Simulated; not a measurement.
# Si4Ru2Pr2, PBE: a self-consistent calculation at fixed positions

Program: an electronic-structure code (development build), plane waves with its own PAW datasets. The cell is strained, with displaced atoms. It was generated, and needn't be a real material.

## Input

Lengths are in Å, energies in eV and positions fractional. Keys for the starting density, mixing and convergence are left out.

```yaml
crystal:
  lattice:
    - [4.361389, 0.065381, 0.125398]
    - [0.059312, 4.059768, -0.110795]
    - [-1.489541, -0.246519, 7.692193]
  atoms:
    - { symbol: Si, position: [0.037681, 0.251397, 0.08686] }
    - { symbol: Si, position: [0.965812, 0.743689, 0.902085] }
    - { symbol: Ru, position: [0.108936, 0.249917, 0.392451] }
    - { symbol: Ru, position: [0.88686, 0.746899, 0.612856] }
    - { symbol: Pr, position: [0.397847, 0.259676, 0.796407] }
    - { symbol: Pr, position: [0.604536, 0.74976, 0.188539] }
    - { symbol: Si, position: [0.67982, 0.253393, 0.493789] }
    - { symbol: Si, position: [0.349366, 0.760254, 0.498633] }
kpoints:
  mp_grid: { grid: [4, 5, 3], shift: [0.5, 0.5, 0.5] }
magnetization:
  spin_polarized: false
scf:
  occupations: { method: fermi_dirac }
  lower_state_search: "off"
hamiltonian:
  pseudopotentials: { kind: paw }
  xc: pbe
basis:
  ecutwfc: 420
```

## Result

- Free energy: -28174.4468 eV per cell, -3521.8058 eV per atom (its zero depends on the PAW datasets)
- Energy extrapolated to zero smearing: -28174.0821 eV per cell
- Valence electrons: 74
- k-points at the start of the run: 30
- Spin: not polarised

Electrons near each atom are the smooth valence density's integral over a sphere (radii in Å: Si 1.40, Ru 1.40, Pr 1.40). The spheres may overlap, only waves up to 11 Å⁻¹ are summed, and the values aren't ionic charges.

| Atom | Electrons |
|---|---|
| Si 1 | 3.61 |
| Si 2 | 3.75 |
| Ru 3 | 15.72 |
| Ru 4 | 15.74 |
| Pr 5 | 10.54 |
| Pr 6 | 10.52 |
| Si 7 | 4.40 |
| Si 8 | 4.19 |

Long-wave Fourier components of the smooth valence density, as its integral over the cell times exp(-iG·r), in electrons:

| h k l | d, Å | Re | Im |
|---|---|---|---|
| 0 0 1 | 7.723 | -16.3 | 0.77 |
| 1 0 0 | 4.305 | 7.83 | 0.52 |
| 0 1 0 | 4.053 | -0.73 | 0.00 |
| 1 0 -1 | 4.047 | -11.8 | 0.20 |
| 0 0 2 | 3.861 | -2.23 | -0.98 |
| 0 1 -1 | 3.676 | 2.88 | 1.43 |
| 1 0 1 | 3.527 | -14.0 | 0.17 |
| 0 1 1 | 3.508 | -3.15 | 0.23 |
| 1 0 -2 | 3.136 | -6.81 | -0.72 |
| 1 1 0 | 2.980 | -17.6 | -0.32 |
| 1 1 -1 | 2.935 | 23.8 | 0.55 |
| 1 -1 0 | 2.923 | 17.4 | 0.27 |
| 0 1 -2 | 2.879 | -22.8 | -0.15 |
| 1 -1 -1 | 2.798 | -22.1 | -0.33 |

This state isn't known to be the ground state.
